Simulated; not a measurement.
# Te3O2, r2SCAN with spin-orbit coupling: a self-consistent calculation at fixed positions

Program: an electronic-structure code (development build), plane waves with its own PAW datasets. The cell is a known structure type with other elements put in, then strained and with its atoms displaced. It was generated, and needn't be a real material.

## Input

Lengths are in Å, energies in eV and positions fractional. Keys for the starting density, mixing and convergence are left out.

```yaml
crystal:
  lattice:
    - [-0.04823, 4.260786, 0.052999]
    - [4.173343, -0.04823, -0.054418]
    - [2.148764, 2.022319, -6.593891]
  atoms:
    - { symbol: Te, position: [0.999708, 0.005323, 0.002392] }
    - { symbol: O, position: [0.236226, 0.753468, 0.502136] }
    - { symbol: O, position: [0.763353, 0.263837, 0.496206] }
    - { symbol: Te, position: [0.343347, 0.32768, 0.325379] }
    - { symbol: Te, position: [0.65591, 0.65961, 0.686208] }
kpoints:
  mp_grid: { grid: [5, 5, 3], shift: [0.0, 0.5, 0.5] }
magnetization:
  noncollinear: true
  spin_orbit: true
scf:
  occupations: { method: gaussian, width: 0.0267 }
hamiltonian:
  pseudopotentials: { kind: paw_fr }
  xc: r2scan
basis:
  ecutwfc: 500
```

## Result

- Free energy: -22081.5786 eV per cell, -4416.3157 eV per atom (its zero depends on the PAW datasets)
- Energy extrapolated to zero smearing: -22081.5780 eV per cell
- Valence electrons: 60
- k-points at the start of the run: 38
- Spin: spinor wavefunctions, with every site's spin moment under 0.01 μB

Electrons near each atom are the smooth valence density's integral over a sphere (radii in Å: Te 1.40, O 0.95). The spheres may overlap, only waves up to 11 Å⁻¹ are summed, and the values aren't ionic charges.

| Atom | Electrons |
|---|---|
| Te 1 | 13.92 |
| O 2 | 5.48 |
| O 3 | 5.48 |
| Te 4 | 13.68 |
| Te 5 | 13.66 |

Long-wave Fourier components of the smooth valence density, as its integral over the cell times exp(-iG·r), in electrons:

| h k l | d, Å | Re | Im |
|---|---|---|---|
| 0 0 1 | 6.590 | -8.94 | 0.17 |
| 1 0 0 | 4.082 | -0.18 | 0.00 |
| 1 0 1 | 4.024 | -0.87 | 0.24 |
| 0 1 1 | 4.007 | -1.22 | -0.62 |
| 0 1 0 | 3.948 | -0.23 | -0.82 |
| 0 0 2 | 3.295 | 6.65 | 0.72 |
| 1 0 -1 | 3.096 | 27.4 | 0.89 |
| 0 1 2 | 3.065 | 28.0 | -1.23 |
| 1 0 2 | 3.021 | 28.2 | -1.55 |
| 1 -1 0 | 3.014 | 19.0 | -0.85 |
| 0 1 -1 | 2.987 | 28.0 | 1.17 |
| 1 1 1 | 2.947 | 18.7 | 0.09 |
| 1 -1 -1 | 2.779 | 10.7 | 0.86 |
| 1 -1 1 | 2.704 | 8.63 | 1.24 |

This state isn't known to be the ground state.
